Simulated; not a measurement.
# B2GdRh3, r2SCAN: a self-consistent calculation at fixed positions

Program: an electronic-structure code (development build), plane waves with its own PAW datasets. The cell is strained, with displaced atoms. It was generated, and needn't be a real material.

## Input

Lengths are in Å, energies in eV and positions fractional. Keys for the starting density, mixing and convergence are left out.

```yaml
crystal:
  lattice:
    - [5.361095, -0.026238, -0.069774]
    - [-2.70327, 4.756121, -0.023777]
    - [-0.040188, -0.039016, 3.135568]
  atoms:
    - { symbol: B, position: [0.325779, 0.658334, 0.990903] }
    - { symbol: B, position: [0.6668, 0.32904, 0.007647] }
    - { symbol: Gd, position: [0.005629, 0.997784, 0.974766] }
    - { symbol: Rh, position: [0.506102, 0.991449, 0.499434] }
    - { symbol: Rh, position: [0.507554, 0.503488, 0.51154] }
    - { symbol: Rh, position: [0.995273, 0.50055, 0.512748] }
kpoints:
  mp_grid: { grid: [4, 4, 6], shift: [0.5, 0.0, 0.5] }
magnetization:
  spin_polarized: true
scf:
  occupations: { method: gaussian, width: 0.0193 }
hamiltonian:
  pseudopotentials: { kind: paw }
  xc: r2scan
basis:
  ecutwfc: 500
```

## Result

- Free energy: -28909.4821 eV per cell, -4818.2470 eV per atom (its zero depends on the PAW datasets)
- Energy extrapolated to zero smearing: -28909.4821 eV per cell
- Valence electrons: 75
- k-points at the start of the run: 48
- Spin: collinear
- Total spin moment of the cell: about 7.1 μB

Electrons near each atom are the smooth valence density's integral over a sphere (radii in Å: B 1.15, Gd 1.40, Rh 1.40). The spheres may overlap, only waves up to 11 Å⁻¹ are summed, and the values aren't ionic charges. The spin moments are the program's own, from other spheres that don't overlap.

| Atom | Electrons | Spin moment, μB |
|---|---|---|
| B 1 | 2.99 | -0.01 |
| B 2 | 2.98 | -0.01 |
| Gd 3 | 15.76 | 7.08 |
| Rh 4 | 16.63 | -0.04 |
| Rh 5 | 16.67 | -0.04 |
| Rh 6 | 16.72 | -0.02 |

Long-wave Fourier components of the smooth valence density, as its integral over the cell times exp(-iG·r), in electrons:

| h k l | d, Å | Re | Im |
|---|---|---|---|
| 0 1 0 | 4.742 | -2.27 | 1.22 |
| 1 -1 0 | 4.686 | -2.19 | -0.19 |
| 1 0 0 | 4.646 | -2.09 | 1.07 |
| 0 0 1 | 3.134 | -19.7 | 3.40 |
| 1 -2 0 | 2.735 | 1.83 | 1.11 |
| 1 1 0 | 2.711 | 1.71 | -1.13 |
| 2 -1 0 | 2.680 | 1.61 | -1.91 |
| 0 1 -1 | 2.645 | 17.6 | -0.62 |
| 1 0 -1 | 2.641 | 17.5 | -3.01 |
| 1 -1 -1 | 2.618 | 17.3 | -2.14 |
| 1 -1 1 | 2.593 | 17.1 | 0.65 |
| 0 1 1 | 2.585 | 17.0 | -0.71 |
| 1 0 1 | 2.557 | 17.1 | 0.12 |
| 0 2 0 | 2.371 | 32.5 | 0.65 |

This state isn't known to be the ground state.
